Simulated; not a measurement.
# Ge2RuLi4, PBEsol with spin-orbit coupling: a self-consistent calculation at fixed positions

Program: an electronic-structure code (development build), plane waves with its own PAW datasets. The cell is a known structure type with other elements put in, at an estimated volume. It was generated, and needn't be a real material.

## Input

Lengths are in Å, energies in eV and positions fractional. Keys for the starting density, mixing and convergence are left out.

```yaml
crystal:
  lattice:
    - [4.57900624, 0.0, 0.0]
    - [-2.28950262, 3.96554273, 0.0]
    - [-2.28950262, 1.32184724, 6.2690903]
  atoms:
    - { symbol: Ge, position: [0.40695, 0.59305, 0.22085] }
    - { symbol: Ge, position: [0.26645, 0.73355, 0.79935] }
    - { symbol: Ru, position: [0.1244, 0.8756, 0.3732], spin: 2, spin_axis: [-0.8483, -0.51108, 0.13853] }
    - { symbol: Li, position: [0.836, 0.164, 0.508] }
    - { symbol: Li, position: [0.7006, 0.2994, 0.1018] }
    - { symbol: Li, position: [0.9967, 0.0033, 0.9901] }
    - { symbol: Li, position: [0.541, 0.459, 0.623] }
kpoints:
  mp_grid: { grid: [5, 5, 3], shift: [0.5, 0.5, 0.0] }
magnetization:
  noncollinear: true
  spin_orbit: true
scf:
  occupations: { method: cold, width: 0.0101 }
hamiltonian:
  pseudopotentials: { kind: paw_fr }
  xc: pbesol
basis:
  ecutwfc: 420
```

## Result

- Free energy: -15138.0902 eV per cell, -2162.5843 eV per atom (its zero depends on the PAW datasets)
- Energy extrapolated to zero smearing: -15138.0902 eV per cell
- Valence electrons: 56
- k-points at the start of the run: 75
- Spin: spinor wavefunctions
- Total spin moment of the cell: about (0.0, 0.0, 0.1) μB

Electrons near each atom are the smooth valence density's integral over a sphere (radii in Å: Ge 1.40, Ru 1.40, Li 1.40). The spheres may overlap, only waves up to 11 Å⁻¹ are summed, and the values aren't ionic charges. The spin moments are the program's own, under a smooth weight round each atom that overlaps its neighbours', so an atom can show some of a neighbour's spin and they needn't add up to the total.

| Atom | Electrons | Spin moment (x, y, z), μB |
|---|---|---|
| Ge 1 | 12.81 | 0.00, 0.00, 0.00 |
| Ge 2 | 12.76 | 0.00, 0.00, 0.00 |
| Ru 3 | 14.95 | 0.01, -0.01, 0.03 |
| Li 4 | 2.76 | 0.00, 0.00, 0.00 |
| Li 5 | 2.72 | 0.00, 0.00, 0.00 |
| Li 6 | 2.84 | 0.00, 0.00, 0.00 |
| Li 7 | 2.73 | 0.00, 0.00, 0.00 |

Long-wave Fourier components of the smooth valence density, as its integral over the cell times exp(-iG·r), in electrons:

| h k l | d, Å | Re | Im |
|---|---|---|---|
| 0 0 1 | 6.269 | -3.56 | -10.0 |
| 0 1 0 | 3.880 | -1.44 | 20.8 |
| 1 0 0 | 3.880 | -1.44 | -20.8 |
| 1 -1 -1 | 3.880 | -1.43 | 20.8 |
| 0 1 1 | 3.654 | -4.98 | 0.41 |
| 1 0 -1 | 3.654 | -4.98 | -0.41 |
| 1 -1 0 | 3.654 | -4.99 | 0.40 |
| 0 0 2 | 3.135 | -13.2 | 8.53 |
| 0 1 -1 | 3.031 | -5.16 | -1.65 |
| 1 0 1 | 3.031 | -5.16 | 1.65 |
| 1 -1 -2 | 3.031 | -5.16 | -1.63 |
| 0 1 2 | 2.729 | -1.67 | -3.50 |
| 1 0 -2 | 2.729 | -1.67 | 3.50 |
| 1 -1 1 | 2.729 | -1.69 | -3.50 |

This state isn't known to be the ground state.
